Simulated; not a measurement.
# H2Sn2Ga2Ca2, a composed functional: a self-consistent calculation at fixed positions

Program: an electronic-structure code (development build), plane waves with its own PAW datasets. The cell is strained, with displaced atoms. It was generated, and needn't be a real material.

## Input

Lengths are in Å, energies in eV and positions fractional. Keys for the starting density, mixing and convergence are left out.

```yaml
crystal:
  lattice:
    - [2.155515, 3.806636, -4.911344]
    - [-2.157412, 3.769913, -0.02891]
    - [2.287766, 3.807354, 4.970262]
  atoms:
    - { symbol: H, position: [0.348829, 0.676281, 0.313871] }
    - { symbol: H, position: [0.853167, 0.675154, 0.817763] }
    - { symbol: Sn, position: [0.447251, 0.32834, 0.896769] }
    - { symbol: Sn, position: [0.948392, 0.336946, 0.393112] }
    - { symbol: Ga, position: [0.025486, 0.659192, 0.639298] }
    - { symbol: Ga, position: [0.53007, 0.662342, 0.153309] }
    - { symbol: Ca, position: [0.001563, 0.996327, 0.000786] }
    - { symbol: Ca, position: [0.502133, 0.999942, 0.510635] }
kpoints:
  mp_grid: { grid: [3, 5, 3], shift: [0.5, 0.5, 0.0] }
magnetization:
  spin_polarized: false
scf:
  occupations: { method: gaussian, width: 0.0119 }
  lower_state_search: "off"
hamiltonian:
  pseudopotentials: { kind: paw }
  xc: { exchange: r2scan, correlation: pbe }
basis:
  ecutwfc: 500
```

## Result

- Free energy: -23335.2148 eV per cell, -2916.9019 eV per atom (its zero depends on the PAW datasets)
- Energy extrapolated to zero smearing: -23335.2148 eV per cell
- Valence electrons: 76
- k-points at the start of the run: 23
- Spin: not polarised

Electrons near each atom are the smooth valence density's integral over a sphere (radii in Å: H 0.66, Sn 1.40, Ga 1.40, Ca 1.40). The spheres may overlap, only waves up to 11 Å⁻¹ are summed, and the values aren't ionic charges.

| Atom | Electrons |
|---|---|
| H 1 | 0.67 |
| H 2 | 0.66 |
| Sn 3 | 12.38 |
| Sn 4 | 12.41 |
| Ga 5 | 12.22 |
| Ga 6 | 12.24 |
| Ca 7 | 8.33 |
| Ca 8 | 8.34 |

Long-wave Fourier components of the smooth valence density, as its integral over the cell times exp(-iG·r), in electrons:

| h k l | d, Å | Re | Im |
|---|---|---|---|
| 0 0 1 | 6.111 | -0.59 | -0.33 |
| 1 0 0 | 5.975 | 0.10 | 0.27 |
| 1 0 -1 | 4.939 | -20.6 | -7.78 |
| 1 1 0 | 3.996 | -1.07 | 0.13 |
| 0 1 1 | 3.956 | 1.36 | 0.25 |
| 1 0 1 | 3.818 | -7.95 | 2.43 |
| 1 1 1 | 3.788 | -7.05 | -1.80 |
| 0 1 0 | 3.763 | -8.20 | 1.83 |
| 0 0 2 | 3.055 | 9.44 | -1.28 |
| 1 0 -2 | 3.050 | 1.05 | -0.79 |
| 1 1 -1 | 3.027 | 40.9 | 7.75 |
| 2 1 0 | 3.006 | 8.39 | 0.45 |
| 0 1 2 | 3.006 | 39.7 | -8.05 |
| 2 0 -1 | 2.999 | -0.14 | 0.21 |

This state isn't known to be the ground state.
